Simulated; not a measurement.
# Cl, a composed functional: a self-consistent calculation at fixed positions

Program: an electronic-structure code (development build), plane waves with its own PAW datasets. The system is an isolated atom, molecule or cluster in a periodic box.

## Input

Lengths are in Å, energies in eV and positions fractional. Keys for the starting density, mixing and convergence are left out.

```yaml
crystal:
  lattice:
    - [11.356889, 0.0, 0.0]
    - [0.0, 10.678081, 0.0]
    - [0.0, 0.0, 11.45314]
  atoms:
    - { symbol: Cl, position: [0.372662, 0.125693, 0.843179] }
kpoints:
  mp_grid: { grid: [1, 1, 1], shift: [0.0, 0.0, 0.0] }
magnetization:
  spin_polarized: false
scf:
  occupations: { method: gaussian, width: 0.1099 }
  lower_state_search: "off"
hamiltonian:
  pseudopotentials: { kind: paw }
  xc: { exchange: r2scan, correlation: pbesol }
basis:
  ecutwfc: 500
```

## Result

- Free energy: -1084.5293 eV per cell, -1084.5293 eV per atom (its zero depends on the PAW datasets)
- Energy extrapolated to zero smearing: -1084.4711 eV per cell
- Valence electrons: 7
- k-points at the start of the run: 1
- Spin: not polarised

Electrons near each atom are the smooth valence density's integral over a sphere (radii in Å: Cl 1.28). The spheres may overlap, only waves up to 11 Å⁻¹ are summed, and the values aren't ionic charges.

| Atom | Electrons |
|---|---|
| Cl 1 | 5.85 |

Long-wave Fourier components of the smooth valence density, as its integral over the cell times exp(-iG·r), in electrons:

| h k l | d, Å | Re | Im |
|---|---|---|---|
| 0 0 1 | 11.453 | 3.68 | 5.54 |
| 1 0 0 | 11.357 | -4.63 | -4.77 |
| 0 1 0 | 10.678 | 4.65 | -4.69 |
| 1 0 1 | 8.064 | 1.35 | -6.17 |
| 1 0 -1 | 8.064 | -6.21 | 1.16 |
| 0 1 1 | 7.810 | 6.15 | 1.22 |
| 0 1 -1 | 7.810 | -1.27 | -6.14 |
| 1 1 0 | 7.779 | -6.27 | -0.06 |
| 1 -1 0 | 7.779 | 0.12 | -6.27 |
| 1 1 1 | 6.435 | -3.24 | -5.00 |
| 1 1 -1 | 6.435 | -3.34 | 4.93 |
| 1 -1 1 | 6.435 | 5.03 | -3.20 |
| 1 -1 -1 | 6.435 | -4.90 | -3.39 |
| 0 0 2 | 5.727 | -2.22 | 5.26 |

This state isn't known to be the ground state.
